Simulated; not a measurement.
# Hg4Ba4, r2SCAN: a self-consistent calculation at fixed positions

Program: an electronic-structure code (development build), plane waves with its own PAW datasets. The cell is a known structure type with other elements put in, then strained and with its atoms displaced. It was generated, and needn't be a real material.

## Input

Lengths are in Å, energies in eV and positions fractional. Keys for the starting density, mixing and convergence are left out.

```yaml
crystal:
  lattice:
    - [4.505477, -0.090972, -0.080246]
    - [-2.331523, 3.792513, 0.136863]
    - [-0.266421, 0.370871, 14.683504]
  atoms:
    - { symbol: Hg, position: [0.340714, 0.649483, 0.250489] }
    - { symbol: Hg, position: [0.657129, 0.335374, 0.750656] }
    - { symbol: Hg, position: [0.997788, 0.00264, 0.998464] }
    - { symbol: Hg, position: [0.979167, 0.974959, 0.499962] }
    - { symbol: Ba, position: [0.330364, 0.663685, 0.623026] }
    - { symbol: Ba, position: [0.669559, 0.331284, 0.121385] }
    - { symbol: Ba, position: [0.33769, 0.676991, 0.88244] }
    - { symbol: Ba, position: [0.676984, 0.333582, 0.376724] }
kpoints:
  mp_grid: { grid: [5, 5, 2], shift: [0.0, 0.0, 0.0] }
magnetization:
  spin_polarized: false
scf:
  occupations: { method: fermi_dirac }
  lower_state_search: "off"
hamiltonian:
  pseudopotentials: { kind: paw }
  xc: r2scan
basis:
  ecutwfc: 500
```

## Result

- Free energy: -79169.5315 eV per cell, -9896.1914 eV per atom (its zero depends on the PAW datasets)
- Energy extrapolated to zero smearing: -79169.4125 eV per cell
- Valence electrons: 120
- k-points at the start of the run: 26
- Spin: not polarised

Electrons near each atom are the smooth valence density's integral over a sphere (radii in Å: Hg 1.40, Ba 1.40). The spheres may overlap, only waves up to 11 Å⁻¹ are summed, and the values aren't ionic charges.

| Atom | Electrons |
|---|---|
| Hg 1 | 18.74 |
| Hg 2 | 18.73 |
| Hg 3 | 18.80 |
| Hg 4 | 18.77 |
| Ba 5 | 7.47 |
| Ba 6 | 7.48 |
| Ba 7 | 7.49 |
| Ba 8 | 7.48 |

Long-wave Fourier components of the smooth valence density, as its integral over the cell times exp(-iG·r), in electrons:

| h k l | d, Å | Re | Im |
|---|---|---|---|
| 0 0 1 | 14.662 | 0.32 | 0.01 |
| 0 0 2 | 7.331 | 1.46 | 0.61 |
| 0 0 3 | 4.888 | 0.61 | 0.79 |
| 1 -1 0 | 3.926 | 7.45 | 0.70 |
| 1 -1 -1 | 3.847 | -15.8 | 1.44 |
| 1 0 0 | 3.791 | 3.98 | 2.24 |
| 0 1 0 | 3.741 | 3.76 | 1.36 |
| 1 -1 1 | 3.741 | 15.5 | -0.08 |
| 1 0 -1 | 3.673 | 12.8 | -1.42 |
| 0 1 1 | 3.669 | 13.3 | -1.00 |
| 1 0 1 | 3.667 | -13.2 | -1.90 |
| 0 0 4 | 3.666 | 39.3 | 0.57 |
| 0 1 -1 | 3.582 | -12.5 | -3.79 |
| 1 -1 -2 | 3.545 | 38.9 | -0.15 |

This state isn't known to be the ground state.
